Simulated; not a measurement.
# GdB6, a composed functional: a self-consistent calculation at fixed positions

Program: an electronic-structure code (development build), plane waves with its own PAW datasets. The cell is a known structure type with other elements put in, at an estimated volume. It was generated, and needn't be a real material.

## Input

Lengths are in Å, energies in eV and positions fractional. Keys for the starting density, mixing and convergence are left out.

```yaml
crystal:
  lattice:
    - [4.14157436, 0.0, 0.0]
    - [0.0, 4.14157436, 0.0]
    - [0.0, 0.0, 4.14157436]
  atoms:
    - { symbol: Gd, position: [0.5, 0.5, 0.5] }
    - { symbol: B, position: [0.0, 0.0, 0.2963] }
    - { symbol: B, position: [0.0, 0.0, 0.7037] }
    - { symbol: B, position: [0.2963, 0.0, 0.0] }
    - { symbol: B, position: [0.7037, 0.0, 0.0] }
    - { symbol: B, position: [0.0, 0.2963, 0.0] }
    - { symbol: B, position: [0.0, 0.7037, 0.0] }
kpoints:
  mp_grid: { grid: [4, 4, 4], shift: [0.5, 0.5, 0.5] }
magnetization:
  spin_polarized: false
scf:
  occupations: { method: fermi_dirac, width: 0.0325 }
  lower_state_search: "off"
hamiltonian:
  pseudopotentials: { kind: paw }
  xc: { exchange: { slater: 0.26, pbe: 0.74 }, correlation: lyp }
basis:
  ecutwfc: 420
```

## Result

- Free energy: -10166.5232 eV per cell, -1452.3605 eV per atom (its zero depends on the PAW datasets)
- Energy extrapolated to zero smearing: -10166.4681 eV per cell
- Valence electrons: 36
- k-points at the start of the run: 4
- Spin: not polarised

Electrons near each atom are the smooth valence density's integral over a sphere (radii in Å: Gd 1.40, B 1.15). The spheres may overlap, only waves up to 11 Å⁻¹ are summed, and the values aren't ionic charges.

| Atom | Electrons |
|---|---|
| Gd 1 | 15.78 |
| B 2 | 3.63 |
| B 3 | 3.63 |
| B 4 | 3.63 |
| B 5 | 3.63 |
| B 6 | 3.63 |
| B 7 | 3.63 |

Long-wave Fourier components of the smooth valence density, as its integral over the cell times exp(-iG·r), in electrons:

| h k l | d, Å | Re | Im |
|---|---|---|---|
| 0 0 1 | 4.142 | -6.07 | 0.00 |
| 0 1 0 | 4.142 | -6.07 | 0.00 |
| 1 0 0 | 4.142 | -6.07 | 0.00 |
| 0 1 1 | 2.929 | 11.5 | 0.00 |
| 0 1 -1 | 2.929 | 11.5 | 0.00 |
| 1 0 1 | 2.929 | 11.5 | 0.00 |
| 1 0 -1 | 2.929 | 11.5 | 0.00 |
| 1 1 0 | 2.929 | 11.5 | 0.00 |
| 1 -1 0 | 2.929 | 11.5 | 0.00 |
| 1 1 1 | 2.391 | -10.2 | 0.00 |
| 1 1 -1 | 2.391 | -10.2 | 0.00 |
| 1 -1 1 | 2.391 | -10.2 | 0.00 |
| 1 -1 -1 | 2.391 | -10.2 | 0.00 |
| 0 0 2 | 2.071 | 8.48 | 0.00 |

A later search on this cell and these settings reached a state 15 meV per atom lower, so the state above isn't the ground state.
